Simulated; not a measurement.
# Cl4Be2, r2SCAN: a self-consistent calculation at fixed positions

Program: an electronic-structure code (development build), plane waves with its own PAW datasets. The cell is a known structure type with other elements put in, then strained and with its atoms displaced. It was generated, and needn't be a real material.

## Input

Lengths are in Å, energies in eV and positions fractional. Keys for the starting density, mixing and convergence are left out.

```yaml
crystal:
  lattice:
    - [0.048424, 0.035849, 5.356483]
    - [5.260264, -0.09288, 0.048652]
    - [2.519152, 4.773653, -2.620269]
  atoms:
    - { symbol: Cl, position: [0.176654, 0.040568, 0.223049] }
    - { symbol: Cl, position: [0.874361, 0.889757, 0.798797] }
    - { symbol: Cl, position: [0.347615, 0.363636, 0.742127] }
    - { symbol: Cl, position: [0.6613, 0.567598, 0.281828] }
    - { symbol: Be, position: [0.1968, 0.9834, 0.998534] }
    - { symbol: Be, position: [0.698783, 0.028258, 0.998806] }
kpoints:
  mp_grid: { grid: [4, 4, 4], shift: [0.0, 0.5, 0.0] }
magnetization:
  spin_polarized: false
scf:
  occupations: { method: fermi_dirac }
  lower_state_search: "off"
hamiltonian:
  pseudopotentials: { kind: paw }
  xc: r2scan
basis:
  ecutwfc: 500
```

## Result

- Free energy: -4526.6770 eV per cell, -754.4462 eV per atom (its zero depends on the PAW datasets)
- Energy extrapolated to zero smearing: -4526.6770 eV per cell
- Valence electrons: 32
- k-points at the start of the run: 32
- Spin: not polarised

Electrons near each atom are the smooth valence density's integral over a sphere (radii in Å: Cl 1.28, Be 1.31). The spheres may overlap, only waves up to 11 Å⁻¹ are summed, and the values aren't ionic charges.

| Atom | Electrons |
|---|---|
| Cl 1 | 6.52 |
| Cl 2 | 6.37 |
| Cl 3 | 6.22 |
| Cl 4 | 6.16 |
| Be 5 | 3.52 |
| Be 6 | 1.74 |

Long-wave Fourier components of the smooth valence density, as the integral over the cell of the density times exp(-iG·r), in electrons:

| h k l | d, Å | Re | Im |
|---|---|---|---|
| 0 0 1 | 4.835 | 3.35 | -0.13 |
| 1 0 0 | 4.713 | 0.24 | -0.86 |
| 0 1 0 | 4.690 | 2.74 | 0.18 |
| 1 0 -1 | 4.657 | 1.84 | -1.42 |
| 0 1 1 | 4.551 | 6.79 | 0.71 |
| 1 1 0 | 3.787 | 1.07 | -0.09 |
| 1 -1 -1 | 3.717 | 7.47 | -2.26 |
| 1 1 -1 | 3.005 | 14.0 | 2.64 |
| 1 -1 0 | 2.998 | 12.4 | -4.19 |
| 1 1 1 | 2.959 | -13.0 | -0.69 |
| 1 -1 -2 | 2.898 | -10.1 | 1.49 |
| 0 1 -1 | 2.793 | 1.53 | 0.17 |
| 1 0 1 | 2.779 | 1.57 | 0.13 |
| 1 0 -2 | 2.745 | 3.80 | 0.58 |

This state isn't known to be the ground state.
